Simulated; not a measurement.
# RbLuO2, PBE: a self-consistent calculation at fixed positions

Program: an electronic-structure code (development build), plane waves with its own PAW datasets. The cell matches entry 1528053 of the Crystallography Open Database, at 1.030 times its volume per atom.

## Input

Lengths are in Å, energies in eV and positions fractional. Keys for the starting density, mixing and convergence are left out.

```yaml
crystal:
  lattice:
    - [3.433276, 0.0, 0.0]
    - [-1.716638, 2.973308, 0.0]
    - [0.0, -1.982202, 6.445804]
  atoms:
    - { symbol: Rb, position: [0.0, 0.0, 0.0] }
    - { symbol: Lu, position: [0.5, 0.0, 0.5] }
    - { symbol: O, position: [0.223, 0.446, 0.669] }
    - { symbol: O, position: [0.777, 0.554, 0.331] }
kpoints:
  mp_grid: { grid: [6, 6, 3], shift: [0.0, 0.0, 0.5] }
magnetization:
  spin_polarized: false
scf:
  occupations: { method: fermi_dirac }
  lower_state_search: "off"
hamiltonian:
  pseudopotentials: { kind: paw }
  xc: pbe
basis:
  ecutwfc: 420
```

## Result

- Free energy: -19140.2826 eV per cell, -4785.0707 eV per atom (its zero depends on the PAW datasets)
- Energy extrapolated to zero smearing: -19140.2826 eV per cell
- Valence electrons: 46
- k-points at the start of the run: 34
- Spin: not polarised

Electrons near each atom are the smooth valence density's integral over a sphere (radii in Å: Rb 1.40, Lu 1.40, O 0.95). The spheres may overlap, only waves up to 11 Å⁻¹ are summed, and the values aren't ionic charges.

| Atom | Electrons |
|---|---|
| Rb 1 | 7.53 |
| Lu 2 | 23.10 |
| O 3 | 5.69 |
| O 4 | 5.69 |

Long-wave Fourier components of the smooth valence density, as its integral over the cell times exp(-iG·r), in electrons:

| h k l | d, Å | Re | Im |
|---|---|---|---|
| 0 0 1 | 6.446 | -20.9 | 0.00 |
| 0 0 2 | 3.223 | 17.4 | 0.00 |
| 0 1 -1 | 2.939 | -11.4 | 0.00 |
| 1 0 0 | 2.939 | -11.4 | 0.00 |
| 1 -1 0 | 2.939 | -11.4 | 0.00 |
| 0 1 0 | 2.842 | 12.2 | 0.00 |
| 1 0 -1 | 2.842 | 12.2 | 0.00 |
| 1 -1 1 | 2.842 | 12.2 | 0.00 |
| 0 1 -2 | 2.533 | 25.0 | 0.00 |
| 1 0 1 | 2.533 | 25.0 | 0.00 |
| 1 -1 -1 | 2.533 | 25.0 | 0.00 |
| 0 1 1 | 2.357 | -6.30 | 0.00 |
| 1 0 -2 | 2.357 | -6.30 | 0.00 |
| 1 -1 2 | 2.357 | -6.30 | 0.00 |

This state isn't known to be the ground state.
